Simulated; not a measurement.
# CaI2, r2SCAN with spin-orbit coupling: a self-consistent calculation at fixed positions

Program: an electronic-structure code (development build), plane waves with its own PAW datasets. The cell is strained, with displaced atoms. It was generated, and needn't be a real material.

## Input

Lengths are in Å, energies in eV and positions fractional. Keys for the starting density, mixing and convergence are left out.

```yaml
crystal:
  lattice:
    - [2.319218, 3.73708, 0.111167]
    - [-2.249585, 3.696877, -0.038512]
    - [0.232536, 0.065168, 6.970246]
  atoms:
    - { symbol: Ca, position: [0.021966, 0.983946, 0.003406] }
    - { symbol: I, position: [0.329467, 0.338175, 0.247841] }
    - { symbol: I, position: [0.651934, 0.68166, 0.759076] }
kpoints:
  mp_grid: { grid: [5, 5, 3], shift: [0.5, 0.5, 0.0] }
magnetization:
  noncollinear: true
  spin_orbit: true
scf:
  occupations: { method: methfessel_paxton, width: 0.2775 }
hamiltonian:
  pseudopotentials: { kind: paw_fr }
  xc: r2scan
basis:
  ecutwfc: 500
```

## Result

- Free energy: -16858.5348 eV per cell, -5619.5116 eV per atom (its zero depends on the PAW datasets)
- Energy extrapolated to zero smearing: -16858.5348 eV per cell
- Valence electrons: 44
- k-points at the start of the run: 38
- Spin: spinor wavefunctions, with every site's spin moment under 0.01 μB

Electrons near each atom are the smooth valence density's integral over a sphere (radii in Å: Ca 1.40, I 1.40). The spheres may overlap, only waves up to 11 Å⁻¹ are summed, and the values aren't ionic charges.

| Atom | Electrons |
|---|---|
| Ca 1 | 8.42 |
| I 2 | 15.18 |
| I 3 | 15.18 |

Long-wave Fourier components of the smooth valence density, as its integral over the cell times exp(-iG·r), in electrons:

| h k l | d, Å | Re | Im |
|---|---|---|---|
| 0 0 1 | 6.958 | 9.61 | -0.21 |
| 1 0 0 | 3.917 | -6.41 | -1.70 |
| 0 1 0 | 3.858 | -4.88 | 1.40 |
| 1 1 0 | 3.716 | -5.39 | -0.20 |
| 1 0 1 | 3.514 | -13.8 | -1.75 |
| 0 0 2 | 3.479 | -16.4 | 0.72 |
| 0 1 -1 | 3.442 | 25.7 | -0.04 |
| 1 0 -1 | 3.321 | 24.1 | 0.76 |
| 0 1 1 | 3.310 | -13.7 | 2.15 |
| 1 1 1 | 3.303 | 24.6 | -0.83 |
| 1 1 -1 | 3.253 | -13.2 | -0.44 |
| 1 0 2 | 2.691 | 13.5 | -0.80 |
| 0 1 -2 | 2.645 | 14.7 | 0.53 |
| 1 1 2 | 2.563 | 14.7 | -0.85 |

This state isn't known to be the ground state.
